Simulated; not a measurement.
# Br6Ir2, r2SCAN: a self-consistent calculation at fixed positions

Program: an electronic-structure code (development build), plane waves with its own PAW datasets. The cell is strained, with displaced atoms. It was generated, and needn't be a real material.

## Input

Lengths are in Å, energies in eV and positions fractional. Keys for the starting density, mixing and convergence are left out.

```yaml
crystal:
  lattice:
    - [6.216039, -0.005418, -0.009477]
    - [3.112741, -5.409425, -0.003364]
    - [2.014634, -0.000245, -5.957466]
  atoms:
    - { symbol: Br, position: [0.429603, 0.625178, 0.212312] }
    - { symbol: Br, position: [0.938271, 0.629602, 0.785938] }
    - { symbol: Br, position: [0.586723, 0.363389, 0.749979] }
    - { symbol: Br, position: [0.046483, 0.347852, 0.26896] }
    - { symbol: Ir, position: [0.177946, 0.627999, 0.98286] }
    - { symbol: Ir, position: [0.803063, 0.351173, 0.004014] }
    - { symbol: Br, position: [0.22851, 0.994225, 0.769016] }
    - { symbol: Br, position: [0.739754, 0.02303, 0.217758] }
kpoints:
  mp_grid: { grid: [4, 4, 3], shift: [0.0, 0.0, 0.5] }
magnetization:
  spin_polarized: false
scf:
  occupations: { method: fermi_dirac }
  lower_state_search: "off"
hamiltonian:
  pseudopotentials: { kind: paw }
  xc: r2scan
basis:
  ecutwfc: 500
```

## Result

- Free energy: -40655.7912 eV per cell, -5081.9739 eV per atom (its zero depends on the PAW datasets)
- Energy extrapolated to zero smearing: -40655.7893 eV per cell
- Valence electrons: 76
- k-points at the start of the run: 26
- Spin: not polarised

Electrons near each atom are the smooth valence density's integral over a sphere (radii in Å: Br 1.40, Ir 1.40). The spheres may overlap, only waves up to 11 Å⁻¹ are summed, and the values aren't ionic charges.

| Atom | Electrons |
|---|---|
| Br 1 | 6.51 |
| Br 2 | 6.54 |
| Br 3 | 6.34 |
| Br 4 | 6.13 |
| Ir 5 | 16.23 |
| Ir 6 | 16.42 |
| Br 7 | 6.12 |
| Br 8 | 6.19 |

Long-wave Fourier components of the smooth valence density, as the integral over the cell of the density times exp(-iG·r), in electrons:

| h k l | d, Å | Re | Im |
|---|---|---|---|
| 0 0 1 | 5.954 | 32.8 | 1.28 |
| 0 1 0 | 5.407 | -21.4 | -2.47 |
| 1 1 0 | 5.173 | 14.9 | 0.45 |
| 1 0 0 | 5.165 | 11.6 | 1.58 |
| 1 1 1 | 4.602 | 12.5 | 2.63 |
| 1 0 1 | 4.598 | 12.9 | 2.50 |
| 0 1 -1 | 4.004 | -13.2 | 1.46 |
| 0 1 1 | 4.002 | -17.8 | -0.34 |
| 1 1 -1 | 3.452 | 11.0 | 1.49 |
| 1 0 -1 | 3.449 | 5.35 | -0.14 |
| 1 2 0 | 3.076 | -19.7 | -3.63 |
| 1 -1 0 | 3.071 | -20.2 | -0.02 |
| 2 1 1 | 3.058 | 16.7 | 4.49 |
| 0 0 2 | 2.977 | 3.82 | 1.82 |

This state isn't known to be the ground state.
